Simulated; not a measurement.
# Tl6Mg2O2, a composed functional: a self-consistent calculation at fixed positions

Program: an electronic-structure code (development build), plane waves with its own PAW datasets. The cell is a known structure type with other elements put in, at an estimated volume. It was generated, and needn't be a real material.

## Input

Lengths are in Å, energies in eV and positions fractional. Keys for the starting density, mixing and convergence are left out.

```yaml
crystal:
  lattice:
    - [3.320427, 5.751148, 0.0]
    - [-3.320427, 5.751148, 0.0]
    - [0.0, 0.0, 5.90974]
  atoms:
    - { symbol: Tl, position: [0.16078, 0.16078, 0.25] }
    - { symbol: Tl, position: [0.83922, 0.32156, 0.75] }
    - { symbol: Tl, position: [0.67844, 0.16078, 0.25] }
    - { symbol: Tl, position: [0.83922, 0.83922, 0.75] }
    - { symbol: Tl, position: [0.16078, 0.67844, 0.25] }
    - { symbol: Tl, position: [0.32156, 0.83922, 0.75] }
    - { symbol: Mg, position: [0.66667, 0.66666, 0.25] }
    - { symbol: Mg, position: [0.33333, 0.33334, 0.75] }
    - { symbol: O, position: [0.0, 0.0, 0.0] }
    - { symbol: O, position: [0.0, 0.0, 0.5] }
kpoints:
  mp_grid: { grid: [3, 3, 3], shift: [0.0, 0.0, 0.5] }
magnetization:
  spin_polarized: false
scf:
  occupations: { method: fermi_dirac }
  lower_state_search: "off"
hamiltonian:
  pseudopotentials: { kind: paw }
  xc: { exchange: { b88: 0.14, rpw86: 0.86 }, correlation: lyp }
basis:
  ecutwfc: 420
```

## Result

- Free energy: -74045.8872 eV per cell, -7404.5887 eV per atom (its zero depends on the PAW datasets)
- Energy extrapolated to zero smearing: -74045.7900 eV per cell
- Valence electrons: 110
- k-points at the start of the run: 6
- Spin: not polarised

Electrons near each atom are the smooth valence density's integral over a sphere (radii in Å: Tl 1.40, Mg 1.40, O 0.95). The spheres may overlap, only waves up to 11 Å⁻¹ are summed, and the values aren't ionic charges.

| Atom | Electrons |
|---|---|
| Tl 1 | 11.35 |
| Tl 2 | 11.35 |
| Tl 3 | 11.35 |
| Tl 4 | 11.35 |
| Tl 5 | 11.35 |
| Tl 6 | 11.35 |
| Mg 7 | 8.81 |
| Mg 8 | 8.81 |
| O 9 | 5.69 |
| O 10 | 5.69 |

Long-wave Fourier components of the smooth valence density, as its integral over the cell times exp(-iG·r), in electrons:

| h k l | d, Å | Re | Im |
|---|---|---|---|
| 1 1 0 | 5.751 | 15.7 | 0.00 |
| 0 1 0 | 5.751 | 15.7 | 0.00 |
| 1 0 0 | 5.751 | 15.7 | 0.00 |
| 1 1 1 | 4.122 | 0.62 | 0.00 |
| 1 1 -1 | 4.122 | -0.62 | 0.00 |
| 0 1 1 | 4.122 | -0.62 | 0.00 |
| 0 1 -1 | 4.122 | 0.62 | 0.00 |
| 1 0 1 | 4.122 | -0.62 | 0.00 |
| 1 0 -1 | 4.122 | 0.62 | 0.00 |
| 1 2 0 | 3.320 | 9.11 | 0.00 |
| 2 1 0 | 3.320 | 9.11 | 0.00 |
| 1 -1 0 | 3.320 | 9.11 | 0.00 |
| 0 0 2 | 2.955 | -46.1 | 0.00 |
| 2 2 0 | 2.876 | -17.8 | 0.00 |

This state isn't known to be the ground state.
